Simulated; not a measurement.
# Cd4Fe4Ge3, PBE: a self-consistent calculation at fixed positions

Program: an electronic-structure code (development build), plane waves with its own PAW datasets. The cell is a crystal's, with a point defect. It was generated, and needn't be a real material.

## Input

Lengths are in Å, energies in eV and positions fractional. Keys for the starting density, mixing and convergence are left out.

```yaml
crystal:
  lattice:
    - [-5.458822, 0.052776, 0.0651]
    - [-0.0651, -0.025415, 5.436156]
    - [2.644084, 5.465832, 2.660113]
  atoms:
    - { symbol: Cd, position: [0.623092, 0.397073, 0.72158] }
    - { symbol: Cd, position: [0.111839, 0.851189, 0.743771] }
    - { symbol: Cd, position: [0.889502, 0.65136, 0.25629] }
    - { symbol: Cd, position: [0.376553, 0.091666, 0.246884] }
    - { symbol: Fe, position: [0.872063, 0.118042, 0.258025] }
    - { symbol: Fe, position: [0.367745, 0.665501, 0.235883] }
    - { symbol: Fe, position: [0.614113, 0.836758, 0.76942] }
    - { symbol: Fe, position: [0.154264, 0.404408, 0.756088] }
    - { symbol: Ge, position: [0.025997, 0.984903, 0.029278] }
    - { symbol: Ge, position: [0.496, 0.513866, 0.005828] }
    - { symbol: Ge, position: [0.734718, 0.735402, 0.533694] }
kpoints:
  mp_grid: { grid: [4, 4, 3], shift: [0.5, 0.0, 0.0] }
magnetization:
  spin_polarized: false
scf:
  occupations: { method: fermi_dirac }
  lower_state_search: "off"
hamiltonian:
  pseudopotentials: { kind: paw }
  xc: pbe
basis:
  ecutwfc: 420
```

## Result

- Free energy: -63808.8171 eV per cell, -5800.8016 eV per atom (its zero depends on the PAW datasets)
- Energy extrapolated to zero smearing: -63808.6434 eV per cell
- Valence electrons: 186
- k-points at the start of the run: 24
- Spin: not polarised

Electrons near each atom are the smooth valence density's integral over a sphere (radii in Å: Cd 1.40, Fe 1.40, Ge 1.40). The spheres may overlap, only waves up to 11 Å⁻¹ are summed, and the values aren't ionic charges.

| Atom | Electrons |
|---|---|
| Cd 1 | 19.47 |
| Cd 2 | 19.43 |
| Cd 3 | 19.34 |
| Cd 4 | 19.49 |
| Fe 5 | 15.84 |
| Fe 6 | 16.36 |
| Fe 7 | 16.21 |
| Fe 8 | 15.98 |
| Ge 9 | 14.32 |
| Ge 10 | 14.09 |
| Ge 11 | 14.67 |

Long-wave Fourier components of the smooth valence density, as its integral over the cell times exp(-iG·r), in electrons:

| h k l | d, Å | Re | Im |
|---|---|---|---|
| 0 0 1 | 5.504 | 11.0 | -0.43 |
| 1 0 0 | 4.927 | -1.93 | 6.86 |
| 0 1 0 | 4.892 | -1.28 | 28.7 |
| 0 1 1 | 4.855 | 0.16 | -23.3 |
| 1 0 -1 | 4.852 | 1.80 | -12.1 |
| 1 1 0 | 3.898 | 12.6 | -2.20 |
| 1 -1 -1 | 3.805 | 10.8 | -4.56 |
| 1 1 1 | 3.192 | 22.5 | 4.33 |
| 1 1 -1 | 3.171 | 28.2 | -4.29 |
| 1 -1 0 | 3.160 | 27.5 | -9.74 |
| 1 -1 -2 | 3.101 | 38.8 | 14.1 |
| 1 0 1 | 3.073 | -2.56 | -17.8 |
| 0 1 -1 | 3.055 | 4.48 | 9.14 |
| 0 1 2 | 3.028 | 0.04 | 0.64 |

This state isn't known to be the ground state.
